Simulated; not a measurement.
# O2Bi2F2Yb2, r2SCAN: a self-consistent calculation at fixed positions

Program: an electronic-structure code (development build), plane waves with its own PAW datasets. The cell is a known structure type with other elements put in, then strained and with its atoms displaced. It was generated, and needn't be a real material.

## Input

Lengths are in Å, energies in eV and positions fractional. Keys for the starting density, mixing and convergence are left out.

```yaml
crystal:
  lattice:
    - [2.681719, 2.70148, -0.009084]
    - [2.694119, -2.71388, -0.006248]
    - [0.038872, 0.007191, -13.616072]
  atoms:
    - { symbol: O, position: [0.286223, 0.223595, 0.993139] }
    - { symbol: O, position: [0.79225, 0.769167, 0.000399] }
    - { symbol: Bi, position: [0.202912, 0.749843, 0.909824] }
    - { symbol: Bi, position: [0.672987, 0.246677, 0.089365] }
    - { symbol: F, position: [0.286752, 0.268669, 0.496101] }
    - { symbol: F, position: [0.774807, 0.771791, 0.492563] }
    - { symbol: Yb, position: [0.293866, 0.774676, 0.588567] }
    - { symbol: Yb, position: [0.754269, 0.135681, 0.403608] }
kpoints:
  mp_grid: { grid: [5, 5, 2], shift: [0.5, 0.5, 0.5] }
magnetization:
  spin_polarized: false
scf:
  occupations: { method: fermi_dirac }
  lower_state_search: standard
hamiltonian:
  pseudopotentials: { kind: paw }
  xc: r2scan
basis:
  ecutwfc: 500
```

## Result

- Free energy: -55190.3179 eV per cell, -6898.7897 eV per atom (its zero depends on the PAW datasets)
- Energy extrapolated to zero smearing: -55190.2538 eV per cell
- Valence electrons: 104
- k-points at the start of the run: 25
- Spin: not polarised

Electrons near each atom are the smooth valence density's integral over a sphere (radii in Å: O 0.95, Bi 1.40, F 0.96, Yb 1.40). The spheres may overlap, only waves up to 11 Å⁻¹ are summed, and the values aren't ionic charges.

| Atom | Electrons |
|---|---|
| O 1 | 5.81 |
| O 2 | 5.78 |
| Bi 3 | 12.89 |
| Bi 4 | 12.87 |
| F 5 | 6.80 |
| F 6 | 6.90 |
| Yb 7 | 22.11 |
| Yb 8 | 22.50 |

Long-wave Fourier components of the smooth valence density, as its integral over the cell times exp(-iG·r), in electrons:

| h k l | d, Å | Re | Im |
|---|---|---|---|
| 0 0 1 | 13.616 | -16.7 | -1.15 |
| 0 0 2 | 6.808 | 52.7 | 2.27 |
| 0 0 3 | 4.539 | 2.14 | -0.24 |
| 0 1 0 | 3.824 | 16.9 | 4.35 |
| 1 0 0 | 3.806 | -6.49 | 0.05 |
| 0 1 1 | 3.685 | -37.8 | -9.40 |
| 0 1 -1 | 3.678 | 16.1 | 1.50 |
| 1 0 1 | 3.670 | 32.2 | 0.10 |
| 1 0 -1 | 3.661 | -26.0 | -1.59 |
| 0 0 4 | 3.404 | -14.2 | -0.03 |
| 0 1 2 | 3.339 | 19.0 | 11.2 |
| 0 1 -2 | 3.329 | -5.35 | -5.35 |
| 1 0 2 | 3.329 | -19.5 | 8.98 |
| 1 0 -2 | 3.316 | 13.8 | -11.8 |

This state isn't known to be the ground state.
